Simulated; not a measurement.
# F6AgSn, a composed functional: a self-consistent calculation at fixed positions

Program: an electronic-structure code (development build), plane waves with its own PAW datasets. The cell is disordered. It was generated, and needn't be a real material.

## Input

Lengths are in Å, energies in eV and positions fractional. Keys for the starting density, mixing and convergence are left out.

```yaml
crystal:
  lattice:
    - [4.981554, -0.088075, -0.323981]
    - [-0.306936, 5.984388, -0.240673]
    - [-0.558721, -1.006662, 4.621039]
  atoms:
    - { symbol: F, position: [0.08299, 0.104936, 0.783995] }
    - { symbol: F, position: [0.108532, 0.357689, 0.235882] }
    - { symbol: F, position: [0.017142, 0.692718, 0.639741] }
    - { symbol: F, position: [0.627604, 0.99611, 0.048044] }
    - { symbol: F, position: [0.193312, 0.460815, 0.864993] }
    - { symbol: F, position: [0.629562, 0.831646, 0.60235] }
    - { symbol: Ag, position: [0.636149, 0.330966, 0.602665] }
    - { symbol: Sn, position: [0.148334, 0.884519, 0.226135] }
kpoints:
  mp_grid: { grid: [4, 3, 4], shift: [0.0, 0.5, 0.5] }
magnetization:
  spin_polarized: false
scf:
  occupations: { method: fermi_dirac }
  lower_state_search: "off"
hamiltonian:
  pseudopotentials: { kind: paw }
  xc: { exchange: rpbe, correlation: pbe }
basis:
  ecutwfc: 420
```

## Result

- Free energy: -18482.9735 eV per cell, -2310.3717 eV per atom (its zero depends on the PAW datasets)
- Energy extrapolated to zero smearing: -18482.8076 eV per cell
- Valence electrons: 75
- k-points at the start of the run: 24
- Spin: not polarised

Electrons near each atom are the smooth valence density's integral over a sphere (radii in Å: F 0.96, Ag 1.40, Sn 1.40). The spheres may overlap, only waves up to 11 Å⁻¹ are summed, and the values aren't ionic charges.

| Atom | Electrons |
|---|---|
| F 1 | 6.51 |
| F 2 | 6.49 |
| F 3 | 6.49 |
| F 4 | 6.52 |
| F 5 | 6.45 |
| F 6 | 6.48 |
| Ag 7 | 17.57 |
| Sn 8 | 11.62 |

Long-wave Fourier components of the smooth valence density, as its integral over the cell times exp(-iG·r), in electrons:

| h k l | d, Å | Re | Im |
|---|---|---|---|
| 0 1 0 | 5.778 | 2.71 | -5.72 |
| 1 0 0 | 4.883 | 6.15 | -1.23 |
| 0 0 1 | 4.526 | -7.88 | 10.4 |
| 0 1 -1 | 4.122 | 1.88 | 10.6 |
| 1 -1 0 | 3.959 | -5.56 | -5.56 |
| 1 0 -1 | 3.707 | 18.0 | -7.50 |
| 1 1 0 | 3.535 | 4.41 | 7.50 |
| 1 1 -1 | 3.316 | -4.80 | -0.87 |
| 0 1 1 | 3.184 | 13.1 | -6.93 |
| 1 0 1 | 3.032 | -4.00 | -16.8 |
| 1 -1 1 | 3.005 | 2.57 | 18.4 |
| 1 -1 -1 | 2.955 | -0.97 | 12.0 |
| 0 2 0 | 2.889 | -2.10 | 22.0 |
| 0 2 -1 | 2.786 | 8.43 | -2.16 |

This state isn't known to be the ground state.
